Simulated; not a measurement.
# Ni6Se2, a composed functional: a self-consistent calculation at fixed positions

Program: an electronic-structure code (development build), plane waves with its own PAW datasets. The cell is a known structure type with other elements put in, then strained and with its atoms displaced. It was generated, and needn't be a real material.

## Input

Lengths are in Å, energies in eV and positions fractional. Keys for the starting density, mixing and convergence are left out.

```yaml
crystal:
  lattice:
    - [5.46783, -0.047299, 0.043925]
    - [-0.039385, 4.574097, -0.004722]
    - [0.039194, -0.00506, 4.872141]
  atoms:
    - { symbol: Ni, position: [0.288013, 0.999102, 0.859639] }
    - { symbol: Ni, position: [0.730731, 0.962753, 0.811691] }
    - { symbol: Ni, position: [0.778288, 0.491662, 0.094993] }
    - { symbol: Ni, position: [0.178195, 0.475546, 0.183555] }
    - { symbol: Se, position: [0.983735, 0.987276, 0.385187] }
    - { symbol: Se, position: [0.524428, 0.577126, 0.668004] }
    - { symbol: Ni, position: [0.942152, 0.472319, 0.674225] }
    - { symbol: Ni, position: [0.413174, 0.917343, 0.292522] }
kpoints:
  mp_grid: { grid: [2, 3, 2], shift: [0, 0, 0] }
magnetization:
  spin_polarized: false
scf:
  occupations: { method: fermi_dirac }
hamiltonian:
  pseudopotentials: { kind: paw }
  xc: { exchange: pbe, correlation: pbe, exx: { coeff: 0.245 } }
basis:
  ecutwfc: 420
```

## Result

The hybrid ran on the mesh above. Its free energy and density were then corrected to a 4×4×4 mesh, by adding the change that a PBE run showed between the two meshes.

- Free energy: -45963.8631 eV per cell, -5745.4829 eV per atom (its zero depends on the PAW datasets)
- Valence electrons: 140
- k-points at the start of the run: 8
- Spin: not polarised

Electrons near each atom are the smooth valence density's integral over a sphere (radii in Å: Ni 1.38, Se 1.40). The spheres may overlap, only waves up to 11 Å⁻¹ are summed, and the values aren't ionic charges.

| Atom | Electrons |
|---|---|
| Ni 1 | 17.50 |
| Ni 2 | 17.78 |
| Ni 3 | 17.58 |
| Ni 4 | 17.49 |
| Se 5 | 14.95 |
| Se 6 | 15.20 |
| Ni 7 | 17.69 |
| Ni 8 | 17.61 |

Long-wave Fourier components of the smooth valence density, as its integral over the cell times exp(-iG·r), in electrons:

| h k l | d, Å | Re | Im |
|---|---|---|---|
| 1 0 0 | 5.467 | 5.58 | 2.59 |
| 0 0 1 | 4.872 | 7.71 | 5.23 |
| 0 1 0 | 4.574 | -0.52 | 12.9 |
| 1 0 1 | 3.666 | -23.7 | -4.80 |
| 1 0 -1 | 3.608 | 15.2 | 6.40 |
| 1 -1 0 | 3.538 | -15.5 | 1.04 |
| 1 1 0 | 3.478 | -17.1 | -28.1 |
| 0 1 -1 | 3.337 | -3.03 | -8.13 |
| 0 1 1 | 3.331 | -4.17 | -0.34 |
| 1 -1 1 | 2.879 | -7.74 | -2.29 |
| 1 -1 -1 | 2.847 | -10.1 | -16.6 |
| 1 1 1 | 2.843 | -10.6 | -4.45 |
| 1 1 -1 | 2.819 | -15.6 | 0.07 |
| 2 0 0 | 2.733 | -9.17 | 16.6 |

This state isn't known to be the ground state.
